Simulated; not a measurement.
# La2O2I2, r2SCAN: a self-consistent calculation at fixed positions

Program: an electronic-structure code (development build), plane waves with its own PAW datasets. The cell is strained, with displaced atoms. It was generated, and needn't be a real material.

## Input

Lengths are in Å, energies in eV and positions fractional. Keys for the starting density, mixing and convergence are left out.

```yaml
crystal:
  lattice:
    - [4.194766, 0.059938, -0.008723]
    - [0.059938, 4.14708, 0.042049]
    - [-0.01921, 0.092602, 8.926507]
  atoms:
    - { symbol: La, position: [0.002183, 0.499054, 0.12847] }
    - { symbol: La, position: [0.486278, 0.998993, 0.85472] }
    - { symbol: O, position: [0.006611, 0.000704, 0.999616] }
    - { symbol: O, position: [0.493534, 0.477134, 0.998263] }
    - { symbol: I, position: [0.000391, 0.511829, 0.65608] }
    - { symbol: I, position: [0.509515, 0.010664, 0.336876] }
kpoints:
  mp_grid: { grid: [4, 4, 2], shift: [0.5, 0.0, 0.5] }
magnetization:
  spin_polarized: false
scf:
  occupations: { method: fermi_dirac }
  lower_state_search: "off"
hamiltonian:
  pseudopotentials: { kind: paw }
  xc: r2scan
basis:
  ecutwfc: 500
```

## Result

- Free energy: -28735.6247 eV per cell, -4789.2708 eV per atom (its zero depends on the PAW datasets)
- Energy extrapolated to zero smearing: -28735.6247 eV per cell
- Valence electrons: 68
- k-points at the start of the run: 16
- Spin: not polarised

Electrons near each atom are the smooth valence density's integral over a sphere (radii in Å: La 1.40, O 0.95, I 1.40). The spheres may overlap, only waves up to 11 Å⁻¹ are summed, and the values aren't ionic charges.

| Atom | Electrons |
|---|---|
| La 1 | 8.22 |
| La 2 | 8.17 |
| O 3 | 5.72 |
| O 4 | 5.72 |
| I 5 | 15.16 |
| I 6 | 15.16 |

Long-wave Fourier components of the smooth valence density, as the integral over the cell of the density times exp(-iG·r), in electrons:

| h k l | d, Å | Re | Im |
|---|---|---|---|
| 0 0 1 | 8.925 | 7.07 | 0.32 |
| 0 0 2 | 4.463 | -2.11 | -0.53 |
| 1 0 0 | 4.193 | 0.05 | -0.33 |
| 0 1 0 | 4.145 | 0.06 | -0.70 |
| 1 0 -1 | 3.802 | -0.96 | -13.1 |
| 0 1 1 | 3.789 | -1.46 | -12.9 |
| 1 0 1 | 3.789 | 0.99 | 10.9 |
| 0 1 -1 | 3.730 | 1.52 | 11.1 |
| 0 1 2 | 3.069 | -0.36 | 26.2 |
| 1 0 -2 | 3.063 | 1.95 | 26.4 |
| 1 0 2 | 3.049 | 1.39 | -27.4 |
| 0 1 -2 | 3.006 | -2.86 | -26.9 |
| 1 1 0 | 2.991 | -18.9 | 2.34 |
| 0 0 3 | 2.975 | 22.3 | 0.42 |

This state isn't known to be the ground state.
